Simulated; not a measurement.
# Fe2ZnCuS4, PBE +U: a self-consistent calculation at fixed positions

Program: an electronic-structure code (development build), plane waves with its own PAW datasets. The cell is a known structure type with other elements put in, at an estimated volume. It was generated, and needn't be a real material.

## Input

Lengths are in Å, energies in eV and positions fractional. Keys for the starting density, mixing and convergence are left out.

```yaml
crystal:
  lattice:
    - [0.0, 5.312821, 0.0]
    - [5.312821, 0.0, 0.0]
    - [2.65641, 2.65641, -5.30363]
  atoms:
    - { symbol: Fe, position: [0.0, 0.0, 0.0], spin: 4.0 }
    - { symbol: Fe, position: [0.75, 0.25, 0.5], spin: 4.0 }
    - { symbol: Zn, position: [0.25, 0.75, 0.5] }
    - { symbol: Cu, position: [0.5, 0.5, 0.0], spin: -1.0 }
    - { symbol: S, position: [0.37161, 0.88441, 0.74358] }
    - { symbol: S, position: [0.11559, 0.11519, 0.25642] }
    - { symbol: S, position: [0.88481, 0.37201, 0.74358] }
    - { symbol: S, position: [0.62799, 0.62839, 0.25642] }
kpoints:
  mp_grid: { grid: [4, 4, 4], shift: [0.0, 0.0, 0.0] }
magnetization:
  spin_polarized: true
scf:
  occupations: { method: fermi_dirac, width: 0.0134 }
hamiltonian:
  pseudopotentials: { kind: paw }
  xc: pbe
  hubbard:
    projectors: all-electron-ortho-atomic
    sites:
      - { species: Cu, l: d, u: 7.78, j: 0.53 }
      - { species: Fe, l: d, u: 3.83, j: 0.94 }
    double_counting: amf
basis:
  ecutwfc: 420
```

## Result

- Free energy: -22520.4791 eV per cell, -2815.0599 eV per atom (its zero depends on the PAW datasets)
- Energy extrapolated to zero smearing: -22520.4791 eV per cell
- Valence electrons: 87
- k-points at the start of the run: 36 (the crystal's symmetry wasn't imposed)
- Spin: collinear
- Total spin moment of the cell: about -1.0 μB

Electrons near each atom are the smooth valence density's integral over a sphere (radii in Å: Fe 1.40, Zn 1.40, Cu 1.40, S 1.32). The spheres may overlap, only waves up to 11 Å⁻¹ are summed, and the values aren't ionic charges. The spin moments are the program's own, from other spheres that don't overlap.

| Atom | Electrons | Spin moment, μB |
|---|---|---|
| Fe 1 | 15.65 | -0.01 |
| Fe 2 | 15.64 | -0.01 |
| Zn 3 | 11.69 | 0.00 |
| Cu 4 | 18.39 | -0.85 |
| S 5 | 5.56 | 0.00 |
| S 6 | 5.56 | -0.04 |
| S 7 | 5.56 | -0.02 |
| S 8 | 5.56 | 0.00 |

Long-wave Fourier components of the smooth valence density, as its integral over the cell times exp(-iG·r), in electrons:

| h k l | d, Å | Re | Im |
|---|---|---|---|
| 0 0 1 | 5.304 | 5.89 | 0.00 |
| 0 1 0 | 4.750 | -2.56 | -3.51 |
| 1 0 0 | 4.750 | -2.57 | 3.49 |
| 0 1 1 | 4.750 | -2.53 | 3.49 |
| 1 0 1 | 4.750 | -2.54 | -3.51 |
| 1 -1 0 | 3.757 | 6.31 | 0.00 |
| 1 1 1 | 3.757 | 6.35 | 0.03 |
| 1 1 0 | 3.066 | 46.0 | -11.1 |
| 1 -1 1 | 3.066 | 45.9 | -11.1 |
| 1 -1 -1 | 3.066 | 45.9 | 11.1 |
| 1 1 2 | 3.066 | 45.9 | 11.1 |
| 0 1 -1 | 2.943 | -3.38 | 2.84 |
| 1 0 -1 | 2.943 | -3.39 | -2.91 |
| 0 1 2 | 2.943 | -3.30 | -2.87 |

This state isn't known to be the ground state.
